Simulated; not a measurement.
# Ni4Pb2Ge, r2SCAN +U with spin-orbit coupling: a self-consistent calculation at fixed positions

Program: an electronic-structure code (development build), plane waves with its own PAW datasets. The cell is a known structure type with other elements put in, at an estimated volume. It was generated, and needn't be a real material.

## Input

Lengths are in Å, energies in eV and positions fractional. Keys for the starting density, mixing and convergence are left out.

```yaml
crystal:
  lattice:
    - [3.57584, 0.0, 0.0]
    - [-1.78792, 3.09677, 0.0]
    - [-1.78792, 1.032257, 10.916898]
  atoms:
    - { symbol: Ni, position: [0.289, 0.711, 0.867], spin: 2, spin_axis: [-0.16092, 0.09291, 0.98258] }
    - { symbol: Ni, position: [0.711, 0.289, 0.133], spin: 2, spin_axis: [-0.16092, 0.09291, 0.98258] }
    - { symbol: Pb, position: [0.425, 0.575, 0.275] }
    - { symbol: Pb, position: [0.575, 0.425, 0.725] }
    - { symbol: Ge, position: [0.0, 0.0, 0.0] }
    - { symbol: Ni, position: [0.136, 0.864, 0.408], spin: 2, spin_axis: [-0.16092, 0.09291, 0.98258] }
    - { symbol: Ni, position: [0.864, 0.136, 0.592], spin: 2, spin_axis: [-0.16092, 0.09291, 0.98258] }
kpoints:
  mp_grid: { grid: [6, 6, 2], shift: [0.5, 0.5, 0.5] }
magnetization:
  noncollinear: true
  spin_orbit: true
scf:
  occupations: { method: fermi_dirac, width: 0.1464 }
hamiltonian:
  pseudopotentials: { kind: paw_fr }
  xc: r2scan
  hubbard:
    projectors: all-electron-ortho-atomic
    sites: [{ species: Ni, l: d, u_eff: 2.0 }]
basis:
  ecutwfc: 500
```

## Result

- Free energy: -51443.3231 eV per cell, -7349.0462 eV per atom (its zero depends on the PAW datasets)
- Energy extrapolated to zero smearing: -51443.1878 eV per cell
- Valence electrons: 114
- k-points at the start of the run: 36
- Spin: spinor wavefunctions
- Total spin moment of the cell: about (0.0, 0.0, 0.0) μB

Electrons near each atom are the smooth valence density's integral over a sphere (radii in Å: Ni 1.38, Pb 1.40, Ge 1.40). The spheres may overlap, only waves up to 11 Å⁻¹ are summed, and the values aren't ionic charges. The spin moments are the program's own, under a smooth weight round each atom that overlaps its neighbours', so an atom can show some of a neighbour's spin and they needn't add up to the total.

| Atom | Electrons | Spin moment (x, y, z), μB |
|---|---|---|
| Ni 1 | 17.75 | 0.00, 0.00, 0.01 |
| Ni 2 | 17.75 | 0.00, 0.00, 0.01 |
| Pb 3 | 12.34 | 0.00, 0.00, 0.00 |
| Pb 4 | 12.34 | 0.00, 0.00, 0.00 |
| Ge 5 | 12.95 | 0.00, 0.00, 0.00 |
| Ni 6 | 17.51 | 0.00, 0.00, 0.01 |
| Ni 7 | 17.51 | 0.00, 0.00, 0.01 |

Eigenvalues of the Hubbard occupation matrices (spin and orbital together):

- Ni 1 3d: 0.80 0.80 0.81 0.81 0.96 0.96 0.96 0.96 0.96 0.96
- Ni 2 3d: 0.80 0.80 0.81 0.81 0.96 0.96 0.96 0.96 0.96 0.96
- Ni 6 3d: 0.82 0.83 0.84 0.84 0.95 0.95 0.96 0.96 0.96 0.96
- Ni 7 3d: 0.82 0.83 0.84 0.84 0.95 0.95 0.96 0.96 0.96 0.96

Long-wave Fourier components of the smooth valence density, as its integral over the cell times exp(-iG·r), in electrons:

| h k l | d, Å | Re | Im |
|---|---|---|---|
| 0 0 1 | 10.917 | 3.49 | 0.00 |
| 0 0 2 | 5.458 | 0.72 | 0.00 |
| 0 0 3 | 3.639 | -0.20 | 0.00 |
| 0 1 0 | 3.083 | 7.53 | 0.00 |
| 1 0 0 | 3.083 | 7.53 | 0.00 |
| 1 -1 -1 | 3.083 | 7.53 | 0.00 |
| 0 1 1 | 3.043 | -9.40 | 0.00 |
| 1 0 -1 | 3.043 | -9.40 | 0.00 |
| 1 -1 0 | 3.043 | -9.40 | 0.00 |
| 0 1 -1 | 2.897 | -5.90 | 0.00 |
| 1 0 1 | 2.897 | -5.90 | 0.00 |
| 1 -1 -2 | 2.897 | -5.90 | 0.00 |
| 0 1 2 | 2.800 | -17.1 | 0.00 |
| 1 0 -2 | 2.800 | -17.1 | 0.00 |

This state isn't known to be the ground state.
